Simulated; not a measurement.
# O3NdCr, a composed functional: a self-consistent calculation at fixed positions

Program: an electronic-structure code (development build), plane waves with its own PAW datasets. The cell is strained, with displaced atoms. It was generated, and needn't be a real material.

## Input

Lengths are in Å, energies in eV and positions fractional. Keys for the starting density, mixing and convergence are left out.

```yaml
crystal:
  lattice:
    - [3.833564, -0.097122, -0.032065]
    - [-0.097122, 3.926724, -0.085924]
    - [-0.032065, -0.085924, 3.977524]
  atoms:
    - { symbol: O, position: [0.498645, 0.499934, 0.009357] }
    - { symbol: O, position: [0.987018, 0.506407, 0.493712] }
    - { symbol: O, position: [0.488917, 0.001865, 0.502716] }
    - { symbol: Nd, position: [0.983351, 0.015269, 0.987441], spin: 3.0 }
    - { symbol: Cr, position: [0.512175, 0.512299, 0.518532], spin: -3.0 }
kpoints:
  mp_grid: { grid: [3, 3, 3], shift: [0, 0, 0] }
magnetization:
  spin_polarized: true
scf:
  occupations: { method: fermi_dirac }
hamiltonian:
  pseudopotentials: { kind: paw }
  xc:
    exchange: pbe
    correlation: pbe
    exx: [{ coeff: 0.345, omega: 0.459 }, { coeff: 0.129 }]
basis:
  ecutwfc: 420
```

## Result

- Free energy: -12419.1980 eV per cell, -2483.8396 eV per atom (its zero depends on the PAW datasets)
- Energy extrapolated to zero smearing: -12419.1980 eV per cell
- Valence electrons: 46
- k-points at the start of the run: 14
- Spin: collinear
- Total spin moment of the cell: about 0.0 μB

Electrons near each atom are the smooth valence density's integral over a sphere (radii in Å: O 0.95, Nd 1.40, Cr 1.40). The spheres may overlap, only waves up to 11 Å⁻¹ are summed, and the values aren't ionic charges. The spin moments are the program's own, from other spheres that don't overlap.

| Atom | Electrons | Spin moment, μB |
|---|---|---|
| O 1 | 5.76 | -0.04 |
| O 2 | 5.81 | -0.06 |
| O 3 | 5.77 | -0.04 |
| Nd 4 | 11.19 | 2.96 |
| Cr 5 | 14.39 | -2.28 |

Long-wave Fourier components of the smooth valence density, as the integral over the cell of the density times exp(-iG·r), in electrons:

| h k l | d, Å | Re | Im |
|---|---|---|---|
| 0 0 1 | 3.974 | -7.37 | 1.51 |
| 0 1 0 | 3.920 | -7.41 | 0.15 |
| 1 0 0 | 3.829 | -7.42 | 1.71 |
| 0 1 -1 | 2.854 | 10.5 | -1.35 |
| 1 -1 0 | 2.811 | 10.3 | 0.33 |
| 1 0 -1 | 2.783 | 10.3 | 0.41 |
| 1 0 1 | 2.733 | 9.87 | -0.72 |
| 0 1 1 | 2.731 | 9.94 | -1.41 |
| 1 1 0 | 2.673 | 9.76 | -1.65 |
| 1 -1 1 | 2.315 | 7.58 | 2.75 |
| 1 -1 -1 | 2.276 | 7.48 | 0.52 |
| 1 1 -1 | 2.263 | 7.40 | 0.52 |
| 1 1 1 | 2.175 | 7.08 | 2.53 |
| 0 0 2 | 1.987 | 18.4 | -1.25 |

This state isn't known to be the ground state. A hybrid can settle in a wrong state on a partly filled d or f shell, so these values are doubtful.
